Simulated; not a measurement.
# Be2, r2SCAN: a self-consistent calculation at fixed positions

Program: an electronic-structure code (development build), plane waves with its own PAW datasets. The cell matches entry 9012009 of the Crystallography Open Database, at 1.027 times its volume per atom.

## Input

Lengths are in Å, energies in eV and positions fractional. Keys for the starting density, mixing and convergence are left out.

```yaml
crystal:
  lattice:
    - [2.30631576, 0.0, 0.0]
    - [-1.15315788, 1.99732716, 0.0]
    - [0.0, 0.0, 3.61647019]
  atoms:
    - { symbol: Be, position: [0.33333, 0.66667, 0.25] }
    - { symbol: Be, position: [0.66666, 0.33333, 0.75] }
kpoints:
  mp_grid: { grid: [9, 9, 5], shift: [0.0, 0.0, 0.0] }
magnetization:
  spin_polarized: false
scf:
  occupations: { method: fermi_dirac }
  lower_state_search: "off"
hamiltonian:
  pseudopotentials: { kind: paw }
  xc: r2scan
basis:
  ecutwfc: 500
```

## Result

- Free energy: -186.6714 eV per cell, -93.3357 eV per atom (its zero depends on the PAW datasets)
- Energy extrapolated to zero smearing: -186.6694 eV per cell
- Valence electrons: 4
- k-points at the start of the run: 36
- Spin: not polarised

Electrons near each atom are the smooth valence density's integral over a sphere (radii in Å: Be 1.31). The spheres may overlap, only waves up to 11 Å⁻¹ are summed, and the values aren't ionic charges.

| Atom | Electrons |
|---|---|
| Be 1 | 2.28 |
| Be 2 | 2.28 |

Long-wave Fourier components of the smooth valence density, as its integral over the cell times exp(-iG·r), in electrons:

| h k l | d, Å | Re | Im |
|---|---|---|---|
| 0 1 0 | 1.997 | -0.07 | 0.00 |
| 1 0 0 | 1.997 | -0.07 | 0.00 |
| 1 -1 0 | 1.997 | -0.07 | 0.00 |
| 0 0 2 | 1.808 | 0.08 | 0.00 |
| 0 1 1 | 1.748 | -0.10 | 0.00 |
| 0 1 -1 | 1.748 | 0.10 | 0.00 |
| 1 0 1 | 1.748 | 0.10 | 0.00 |
| 1 0 -1 | 1.748 | -0.10 | 0.00 |
| 1 -1 1 | 1.748 | -0.10 | 0.00 |
| 1 -1 -1 | 1.748 | 0.10 | 0.00 |
| 0 1 2 | 1.341 | -0.04 | 0.00 |
| 0 1 -2 | 1.341 | -0.04 | 0.00 |
| 1 0 2 | 1.341 | -0.04 | 0.00 |
| 1 0 -2 | 1.341 | -0.04 | 0.00 |

This state isn't known to be the ground state.
